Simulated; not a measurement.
# Sr2B4Ir4, PBE: a self-consistent calculation at fixed positions

Program: an electronic-structure code (development build), plane waves with its own PAW datasets. The cell is strained, with displaced atoms. It was generated, and needn't be a real material.

## Input

Lengths are in Å, energies in eV and positions fractional. Keys for the starting density, mixing and convergence are left out.

```yaml
crystal:
  lattice:
    - [-0.009238, 4.902711, 3.002989]
    - [0.080528, -4.881157, 2.969357]
    - [5.370994, -0.061955, -2.922755]
  atoms:
    - { symbol: Sr, position: [0.993714, 0.002301, 0.007571] }
    - { symbol: Sr, position: [0.752743, 0.246539, 0.495972] }
    - { symbol: B, position: [0.325477, 0.684113, 0.988212] }
    - { symbol: B, position: [0.679408, 0.328656, 0.007822] }
    - { symbol: B, position: [0.426782, 0.579349, 0.505679] }
    - { symbol: B, position: [0.074306, 0.92292, 0.492373] }
    - { symbol: Ir, position: [0.370013, 0.366266, 0.737384] }
    - { symbol: Ir, position: [0.629071, 0.630221, 0.263195] }
    - { symbol: Ir, position: [0.375602, 0.875832, 0.755256] }
    - { symbol: Ir, position: [0.127104, 0.614914, 0.245002] }
kpoints:
  mp_grid: { grid: [4, 4, 4], shift: [0.5, 0.5, 0.0] }
magnetization:
  spin_polarized: false
scf:
  occupations: { method: fermi_dirac }
  lower_state_search: "off"
hamiltonian:
  pseudopotentials: { kind: paw }
  xc: pbe
basis:
  ecutwfc: 420
```

## Result

- Free energy: -55459.2005 eV per cell, -5545.9200 eV per atom (its zero depends on the PAW datasets)
- Energy extrapolated to zero smearing: -55459.1634 eV per cell
- Valence electrons: 100
- k-points at the start of the run: 32
- Spin: not polarised

Electrons near each atom are the smooth valence density's integral over a sphere (radii in Å: Sr 1.40, B 1.15, Ir 1.40). The spheres may overlap, only waves up to 11 Å⁻¹ are summed, and the values aren't ionic charges.

| Atom | Electrons |
|---|---|
| Sr 1 | 8.11 |
| Sr 2 | 8.11 |
| B 3 | 3.07 |
| B 4 | 2.95 |
| B 5 | 3.17 |
| B 6 | 3.01 |
| Ir 7 | 16.27 |
| Ir 8 | 16.26 |
| Ir 9 | 16.35 |
| Ir 10 | 16.27 |

Long-wave Fourier components of the smooth valence density, as its integral over the cell times exp(-iG·r), in electrons:

| h k l | d, Å | Re | Im |
|---|---|---|---|
| 0 0 1 | 5.405 | -1.41 | -0.52 |
| 1 -1 0 | 4.891 | -0.10 | 1.42 |
| 0 1 0 | 4.652 | -13.5 | 13.3 |
| 1 0 0 | 4.641 | -13.5 | -13.9 |
| 1 0 -1 | 4.604 | -13.3 | 14.0 |
| 0 1 -1 | 4.545 | -12.4 | -13.8 |
| 1 -1 -1 | 3.661 | 3.33 | 0.28 |
| 1 -1 1 | 3.593 | 5.25 | -0.13 |
| 1 1 -1 | 2.986 | -0.04 | 0.15 |
| 0 1 1 | 2.981 | 18.3 | 18.0 |
| 1 0 1 | 2.960 | 18.8 | -17.8 |
| 1 0 -2 | 2.931 | 18.9 | 18.6 |
| 0 1 -2 | 2.898 | 19.0 | -16.8 |
| 2 -1 -1 | 2.778 | -5.78 | -4.79 |

This state isn't known to be the ground state.
